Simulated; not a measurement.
# VCl2, PBE +U with spin-orbit coupling: a self-consistent calculation at fixed positions

Program: an electronic-structure code (development build), plane waves with its own PAW datasets. The cell is a known structure type with other elements put in, at an estimated volume. It was generated, and needn't be a real material.

## Input

Lengths are in Å, energies in eV and positions fractional. Keys for the starting density, mixing and convergence are left out.

```yaml
crystal:
  lattice:
    - [1.150303, -3.537124, 0.0]
    - [0.0, 1.955604, -3.163869]
    - [6.013383, 0.0, 0.0]
  atoms:
    - { symbol: V, position: [0.0, 0.0, 0.0], spin: 2, spin_axis: [1.0, 0.0, 0.0] }
    - { symbol: Cl, position: [0.5, 0.75, 0.75] }
    - { symbol: Cl, position: [0.5, 0.25, 0.25] }
kpoints:
  mp_grid: { grid: [6, 6, 3], shift: [0.0, 0.0, 0.0] }
magnetization:
  noncollinear: true
  spin_orbit: true
scf:
  occupations: { method: fermi_dirac }
hamiltonian:
  pseudopotentials: { kind: paw_fr }
  xc: pbe
  hubbard:
    projectors: all-electron-ortho-atomic
    sites: [{ species: V, l: d, u: 2.15, j: 0.97 }]
basis:
  ecutwfc: 420
```

## Result

- Free energy: -5074.9066 eV per cell, -1691.6355 eV per atom (its zero depends on the PAW datasets)
- Energy extrapolated to zero smearing: -5074.9066 eV per cell
- Valence electrons: 27
- k-points at the start of the run: 34
- Spin: spinor wavefunctions
- Total spin moment of the cell: about (3.0, 0.0, 0.0) μB

Electrons near each atom are the smooth valence density's integral over a sphere (radii in Å: V 1.40, Cl 1.28). The spheres may overlap, only waves up to 11 Å⁻¹ are summed, and the values aren't ionic charges. The spin moments are the program's own, under a smooth weight round each atom that overlaps its neighbours', so an atom can show some of a neighbour's spin and they needn't add up to the total.

| Atom | Electrons | Spin moment (x, y, z), μB |
|---|---|---|
| V 1 | 11.81 | 2.37, 0.00, 0.00 |
| Cl 2 | 6.25 | 0.06, 0.00, 0.00 |
| Cl 3 | 6.25 | 0.06, 0.00, 0.00 |

Eigenvalues of the Hubbard occupation matrices (spin and orbital together):

- V 1 3d: 0.03 0.03 0.03 0.14 0.14 0.15 0.15 0.99 0.99 0.99

Long-wave Fourier components of the smooth valence density, as the integral over the cell of the density times exp(-iG·r), in electrons:

| h k l | d, Å | Re | Im |
|---|---|---|---|
| 0 0 1 | 5.617 | 11.1 | 0.00 |
| 0 1 0 | 3.164 | 8.61 | 0.00 |
| 1 -1 0 | 3.164 | 8.61 | 0.00 |
| 1 0 1 | 3.164 | 8.61 | 0.00 |
| 1 0 0 | 3.009 | 1.31 | 0.00 |
| 0 1 1 | 3.009 | 1.31 | 0.00 |
| 1 -1 1 | 3.009 | 1.31 | 0.00 |
| 0 0 2 | 2.808 | 1.69 | 0.00 |
| 0 1 -1 | 2.559 | 12.8 | 0.00 |
| 1 -1 -1 | 2.559 | 12.8 | 0.00 |
| 1 0 2 | 2.559 | 12.8 | 0.00 |
| 1 0 -1 | 2.329 | 6.75 | 0.00 |
| 0 1 2 | 2.329 | 6.75 | 0.00 |
| 1 -1 2 | 2.329 | 6.75 | 0.00 |

This state isn't known to be the ground state.
